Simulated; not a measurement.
# Os3F18K3, r2SCAN: a self-consistent calculation at fixed positions

Program: an electronic-structure code (development build), plane waves with its own PAW datasets. The cell is a slab in vacuum. It was generated, and needn't be a real material.

## Input

Lengths are in Å, energies in eV and positions fractional. Keys for the starting density, mixing and convergence are left out.

```yaml
crystal:
  lattice:
    - [7.471784, 0.0, 0.0]
    - [0.07271, 5.005082, 0.0]
    - [0.0, 0.0, 25.83185523]
  atoms:
    - { symbol: Os, position: [0.827975, 0.95588, 0.35231971], spin: 2.0 }
    - { symbol: Os, position: [0.329775, 0.818807, 0.47830377], spin: -2.0 }
    - { symbol: Os, position: [0.848483, 0.711747, 0.60525576], spin: 2.0 }
    - { symbol: F, position: [0.975138, 0.683489, 0.33933366] }
    - { symbol: F, position: [0.491273, 0.555675, 0.46627861] }
    - { symbol: F, position: [0.005481, 0.428878, 0.59236439] }
    - { symbol: F, position: [0.36702, 0.002388, 0.4161936] }
    - { symbol: F, position: [0.873113, 0.8711, 0.5440697] }
    - { symbol: F, position: [0.386417, 0.738916, 0.66914452] }
    - { symbol: F, position: [0.644478, 0.770005, 0.32905109] }
    - { symbol: F, position: [0.138102, 0.642132, 0.45523625] }
    - { symbol: F, position: [0.648939, 0.510366, 0.58040731] }
    - { symbol: F, position: [0.671495, 0.241228, 0.36764381] }
    - { symbol: F, position: [0.174147, 0.101827, 0.48919903] }
    - { symbol: F, position: [0.692931, 0.973015, 0.61888188] }
    - { symbol: F, position: [0.798503, 0.798634, 0.41640487] }
    - { symbol: F, position: [0.307179, 0.651782, 0.5410102] }
    - { symbol: F, position: [0.81021, 0.542783, 0.67094892] }
    - { symbol: F, position: [0.035521, 0.153785, 0.37454607] }
    - { symbol: F, position: [0.526622, 0.017882, 0.5019699] }
    - { symbol: F, position: [0.035605, 0.8963, 0.62952987] }
    - { symbol: K, position: [0.332615, 0.449047, 0.35197698] }
    - { symbol: K, position: [0.838743, 0.321471, 0.47801738] }
    - { symbol: K, position: [0.347501, 0.211202, 0.60680116] }
kpoints:
  mp_grid: { grid: [3, 4, 1], shift: [0.5, 0.5, 0.0] }
magnetization:
  spin_polarized: true
scf:
  occupations: { method: fermi_dirac, width: 0.0222 }
hamiltonian:
  pseudopotentials: { kind: paw }
  xc: r2scan
efield:
  axis: 3
  dipole_correction: true
basis:
  ecutwfc: 500
```

## Result

- Free energy: -53393.8513 eV per cell, -2224.7438 eV per atom (its zero depends on the PAW datasets)
- Energy extrapolated to zero smearing: -53393.8457 eV per cell
- Valence electrons: 201
- k-points at the start of the run: 6
- Spin: collinear

Electrons near each atom are the smooth valence density's integral over a sphere (radii in Å: Os 1.40, F 0.96, K 1.40). The spheres may overlap, only waves up to 11 Å⁻¹ are summed, and the values aren't ionic charges. The spin moments are the program's own, from other spheres that don't overlap.

| Atom | Electrons | Spin moment, μB |
|---|---|---|
| Os 1 | 16.02 | 1.47 |
| Os 2 | 16.36 | -1.27 |
| Os 3 | 16.35 | 1.12 |
| F 4 | 6.84 | 0.15 |
| F 5 | 6.82 | -0.14 |
| F 6 | 6.78 | 0.10 |
| F 7 | 6.79 | -0.10 |
| F 8 | 6.84 | 0.12 |
| F 9 | 6.44 | -0.62 |
| F 10 | 6.84 | 0.15 |
| F 11 | 6.82 | -0.13 |
| F 12 | 6.74 | 0.08 |
| F 13 | 6.78 | 0.13 |
| F 14 | 6.80 | -0.12 |
| F 15 | 6.82 | 0.11 |
| F 16 | 6.79 | 0.26 |
| F 17 | 6.79 | -0.13 |
| F 18 | 6.70 | 0.11 |
| F 19 | 6.74 | 0.10 |
| F 20 | 6.76 | -0.10 |
| F 21 | 6.79 | 0.12 |
| K 22 | 7.78 | 0.00 |
| K 23 | 7.79 | 0.00 |
| K 24 | 7.79 | 0.00 |

Long-wave Fourier components of the smooth valence density, as its integral over the cell times exp(-iG·r), in electrons:

| h k l | d, Å | Re | Im |
|---|---|---|---|
| 0 0 1 | 25.832 | -157 | -7.81 |
| 0 0 2 | 12.916 | 58.4 | 6.71 |
| 0 0 3 | 8.611 | 24.6 | 2.58 |
| 1 0 0 | 7.471 | 7.92 | 17.4 |
| 1 0 1 | 7.177 | -2.24 | -6.02 |
| 1 0 -1 | 7.177 | -5.16 | -6.88 |
| 1 0 2 | 6.467 | -3.04 | -20.8 |
| 1 0 -2 | 6.467 | -10.2 | -13.8 |
| 0 0 4 | 6.458 | -44.9 | -9.58 |
| 1 0 3 | 5.643 | 3.12 | 43.3 |
| 1 0 -3 | 5.643 | 31.1 | 26.3 |
| 0 0 5 | 5.166 | 11.9 | 3.66 |
| 0 1 0 | 5.005 | 11.6 | 41.3 |
| 0 1 1 | 4.914 | -17.1 | -43.1 |

This state isn't known to be the ground state.
